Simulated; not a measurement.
# Ti4P8Cu4, r2SCAN +U: a self-consistent calculation at fixed positions

Program: an electronic-structure code (development build), plane waves with its own PAW datasets. The cell is a known structure type with other elements put in, then strained and with its atoms displaced. It was generated, and needn't be a real material.

## Input

Lengths are in Å, energies in eV and positions fractional. Keys for the starting density, mixing and convergence are left out.

```yaml
crystal:
  lattice:
    - [3.465379, -0.042613, -0.006569]
    - [-0.219384, 17.963404, -0.23011]
    - [-0.011987, -0.044522, 3.539287]
  atoms:
    - { symbol: Ti, position: [0.218177, 0.121498, 0.739226], spin: -1.0 }
    - { symbol: Ti, position: [0.253367, 0.613514, 0.738072], spin: -1.0 }
    - { symbol: Ti, position: [0.777459, 0.879906, 0.244597], spin: -1.0 }
    - { symbol: Ti, position: [0.749277, 0.384189, 0.247077], spin: -1.0 }
    - { symbol: P, position: [0.275717, 0.998464, 0.260811] }
    - { symbol: P, position: [0.186549, 0.501754, 0.251666] }
    - { symbol: P, position: [0.716216, 0.002059, 0.76666] }
    - { symbol: P, position: [0.793236, 0.500491, 0.740876] }
    - { symbol: Cu, position: [0.23924, 0.249011, 0.243216], spin: 1.0 }
    - { symbol: Cu, position: [0.270403, 0.747615, 0.247798], spin: 1.0 }
    - { symbol: Cu, position: [0.761765, 0.751977, 0.762651], spin: 1.0 }
    - { symbol: Cu, position: [0.707483, 0.248655, 0.758774], spin: 1.0 }
    - { symbol: P, position: [0.221675, 0.32979, 0.745136] }
    - { symbol: P, position: [0.257756, 0.82649, 0.719146] }
    - { symbol: P, position: [0.776647, 0.666449, 0.256344] }
    - { symbol: P, position: [0.727974, 0.163718, 0.247419] }
kpoints:
  mp_grid: { grid: [5, 1, 5], shift: [0.5, 0.5, 0.0] }
magnetization:
  spin_polarized: true
scf:
  occupations: { method: cold, width: 0.1286 }
  lower_state_search: "off"
hamiltonian:
  pseudopotentials: { kind: paw }
  xc: r2scan
  hubbard:
    projectors: all-electron-ortho-atomic
    sites:
      - { species: Cu, l: d, u_eff: 5.17 }
      - { species: Ti, l: d, u_eff: 5.05 }
basis:
  ecutwfc: 500
```

## Result

- Free energy: -42604.9877 eV per cell, -2662.8117 eV per atom (its zero depends on the PAW datasets)
- Energy extrapolated to zero smearing: -42604.9883 eV per cell
- Valence electrons: 164
- k-points at the start of the run: 13
- Spin: collinear
- Total spin moment of the cell: about -3.9 μB

Electrons near each atom are the smooth valence density's integral over a sphere (radii in Å: Ti 1.40, P 1.39, Cu 1.40). The spheres may overlap, only waves up to 11 Å⁻¹ are summed, and the values aren't ionic charges. The spin moments are the program's own, from other spheres that don't overlap.

| Atom | Electrons | Spin moment, μB |
|---|---|---|
| Ti 1 | 10.78 | -1.07 |
| Ti 2 | 10.81 | -1.11 |
| Ti 3 | 10.72 | -1.18 |
| Ti 4 | 10.76 | -1.17 |
| P 5 | 4.74 | 0.03 |
| P 6 | 4.93 | 0.02 |
| P 7 | 4.75 | 0.02 |
| P 8 | 4.93 | 0.02 |
| Cu 9 | 19.39 | 0.04 |
| Cu 10 | 19.50 | 0.06 |
| Cu 11 | 19.48 | 0.06 |
| Cu 12 | 19.39 | 0.05 |
| P 13 | 5.09 | 0.17 |
| P 14 | 5.27 | 0.17 |
| P 15 | 5.06 | 0.17 |
| P 16 | 5.08 | 0.17 |

Long-wave Fourier components of the smooth valence density, as its integral over the cell times exp(-iG·r), in electrons:

| h k l | d, Å | Re | Im |
|---|---|---|---|
| 0 1 0 | 17.955 | -0.40 | -0.06 |
| 0 2 0 | 8.977 | -60.8 | -1.15 |
| 0 3 0 | 5.985 | -2.50 | 0.14 |
| 0 4 0 | 4.489 | 37.2 | 0.23 |
| 0 5 0 | 3.591 | 2.64 | 1.15 |
| 0 0 1 | 3.538 | 1.52 | -0.13 |
| 0 1 -1 | 3.489 | -0.29 | -0.71 |
| 1 0 0 | 3.465 | -0.01 | -0.34 |
| 0 1 1 | 3.455 | 0.91 | -0.24 |
| 1 -1 0 | 3.417 | 0.12 | -1.57 |
| 1 1 0 | 3.386 | -1.32 | 2.68 |
| 0 2 -1 | 3.321 | -25.5 | 1.32 |
| 0 2 1 | 3.264 | 19.8 | 0.99 |
| 1 -2 0 | 3.259 | 28.1 | 0.47 |

This state isn't known to be the ground state.
